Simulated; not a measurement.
# Na4HgIr2, r2SCAN: a self-consistent calculation at fixed positions

Program: an electronic-structure code (development build), plane waves with its own PAW datasets. The cell is a slab in vacuum. It was generated, and needn't be a real material.

## Input

Lengths are in Å, energies in eV and positions fractional. Keys for the starting density, mixing and convergence are left out.

```yaml
crystal:
  lattice:
    - [5.000014, 0.0, 0.0]
    - [-2.415654, -4.285477, 0.0]
    - [0.0, 0.0, 23.48187395]
  atoms:
    - { symbol: Na, position: [0.821944, 0.167595, 0.36198133] }
    - { symbol: Na, position: [0.49481, 0.50465, 0.63801867] }
    - { symbol: Hg, position: [0.16666, 0.848736, 0.49653296] }
    - { symbol: Ir, position: [0.16958, 0.839062, 0.60185263] }
    - { symbol: Ir, position: [0.165743, 0.822922, 0.39853734] }
    - { symbol: Na, position: [0.813986, 0.183866, 0.57787275] }
    - { symbol: Na, position: [0.497752, 0.535132, 0.42114865] }
kpoints:
  mp_grid: { grid: [4, 4, 1], shift: [0.5, 0.5, 0.0] }
magnetization:
  spin_polarized: false
scf:
  occupations: { method: fermi_dirac, width: 0.0224 }
  lower_state_search: "off"
hamiltonian:
  pseudopotentials: { kind: paw }
  xc: r2scan
efield:
  axis: 3
  dipole_correction: true
  amplitude: 0.276
basis:
  ecutwfc: 500
```

## Result

- Free energy: -43673.8479 eV per cell, -6239.1211 eV per atom (its zero depends on the PAW datasets)
- Energy extrapolated to zero smearing: -43673.8477 eV per cell
- Valence electrons: 90
- k-points at the start of the run: 8
- Spin: not polarised

Electrons near each atom are the smooth valence density's integral over a sphere (radii in Å: Na 1.40, Hg 1.40, Ir 1.40). The spheres may overlap, only waves up to 11 Å⁻¹ are summed, and the values aren't ionic charges.

| Atom | Electrons |
|---|---|
| Na 1 | 8.28 |
| Na 2 | 8.27 |
| Hg 3 | 18.96 |
| Ir 4 | 15.93 |
| Ir 5 | 16.08 |
| Na 6 | 8.31 |
| Na 7 | 8.34 |

Long-wave Fourier components of the smooth valence density, as its integral over the cell times exp(-iG·r), in electrons:

| h k l | d, Å | Re | Im |
|---|---|---|---|
| 0 0 1 | 23.482 | -74.3 | -0.50 |
| 0 0 2 | 11.741 | 35.8 | 0.91 |
| 0 0 3 | 7.827 | 5.07 | -1.23 |
| 0 0 4 | 5.870 | -29.1 | 1.50 |
| 0 0 5 | 4.696 | 29.2 | -1.70 |
| 1 0 0 | 4.356 | 12.1 | -23.3 |
| 0 1 0 | 4.285 | 13.8 | 24.1 |
| 1 0 1 | 4.283 | -9.70 | 18.2 |
| 1 0 -1 | 4.283 | -13.3 | 25.2 |
| 1 -1 0 | 4.282 | -14.6 | -22.8 |
| 0 1 1 | 4.216 | -13.4 | -25.2 |
| 0 1 -1 | 4.216 | -12.5 | -19.1 |
| 1 -1 1 | 4.212 | 15.8 | 24.9 |
| 1 -1 -1 | 4.212 | 10.7 | 17.7 |

This state isn't known to be the ground state.
